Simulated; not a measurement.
# B4Er2, r2SCAN: a self-consistent calculation at fixed positions

Program: an electronic-structure code (development build), plane waves with its own PAW datasets. The cell is strained, with displaced atoms. It was generated, and needn't be a real material.

## Input

Lengths are in Å, energies in eV and positions fractional. Keys for the starting density, mixing and convergence are left out.

```yaml
crystal:
  lattice:
    - [1.624513, 2.755975, -3.654121]
    - [-1.641853, 2.799064, 0.024718]
    - [1.62848, 2.82442, 3.706981]
  atoms:
    - { symbol: B, position: [0.486883, 0.320626, 0.917583] }
    - { symbol: B, position: [0.906679, 0.301275, 0.414476] }
    - { symbol: B, position: [0.030622, 0.655139, 0.595993] }
    - { symbol: B, position: [0.552399, 0.712407, 0.102386] }
    - { symbol: Er, position: [0.970923, 0.011239, 0.968844] }
    - { symbol: Er, position: [0.52756, 0.949337, 0.555523] }
kpoints:
  mp_grid: { grid: [4, 6, 4], shift: [0.0, 0.5, 0.0] }
magnetization:
  spin_polarized: false
scf:
  occupations: { method: fermi_dirac }
  lower_state_search: standard
hamiltonian:
  pseudopotentials: { kind: paw }
  xc: r2scan
basis:
  ecutwfc: 500
```

## Result

- Free energy: -24820.1472 eV per cell, -4136.6912 eV per atom (its zero depends on the PAW datasets)
- Energy extrapolated to zero smearing: -24819.8478 eV per cell
- Valence electrons: 56
- k-points at the start of the run: 48
- Spin: not polarised

Electrons near each atom are the smooth valence density's integral over a sphere (radii in Å: B 1.15, Er 1.40). The spheres may overlap, only waves up to 11 Å⁻¹ are summed, and the values aren't ionic charges.

| Atom | Electrons |
|---|---|
| B 1 | 3.16 |
| B 2 | 3.06 |
| B 3 | 3.05 |
| B 4 | 3.10 |
| Er 5 | 20.47 |
| Er 6 | 20.48 |

Long-wave Fourier components of the smooth valence density, as its integral over the cell times exp(-iG·r), in electrons:

| h k l | d, Å | Re | Im |
|---|---|---|---|
| 0 0 1 | 4.494 | 0.69 | 9.54 |
| 1 0 0 | 4.449 | -0.33 | 7.69 |
| 1 0 -1 | 3.680 | 25.6 | 2.03 |
| 0 1 1 | 2.986 | 0.30 | 2.10 |
| 1 1 0 | 2.952 | 0.28 | -0.64 |
| 0 1 0 | 2.828 | 25.1 | 3.34 |
| 1 0 1 | 2.815 | 21.6 | -1.70 |
| 1 1 1 | 2.794 | 24.5 | 1.35 |
| 1 0 -2 | 2.258 | 1.49 | -7.84 |
| 1 -1 -1 | 2.252 | 23.2 | -0.93 |
| 0 0 2 | 2.247 | 20.6 | -3.10 |
| 0 1 2 | 2.245 | 23.7 | -0.84 |
| 2 0 -1 | 2.241 | -0.04 | 0.89 |
| 1 1 -1 | 2.233 | 23.3 | 4.62 |

This state isn't known to be the ground state.
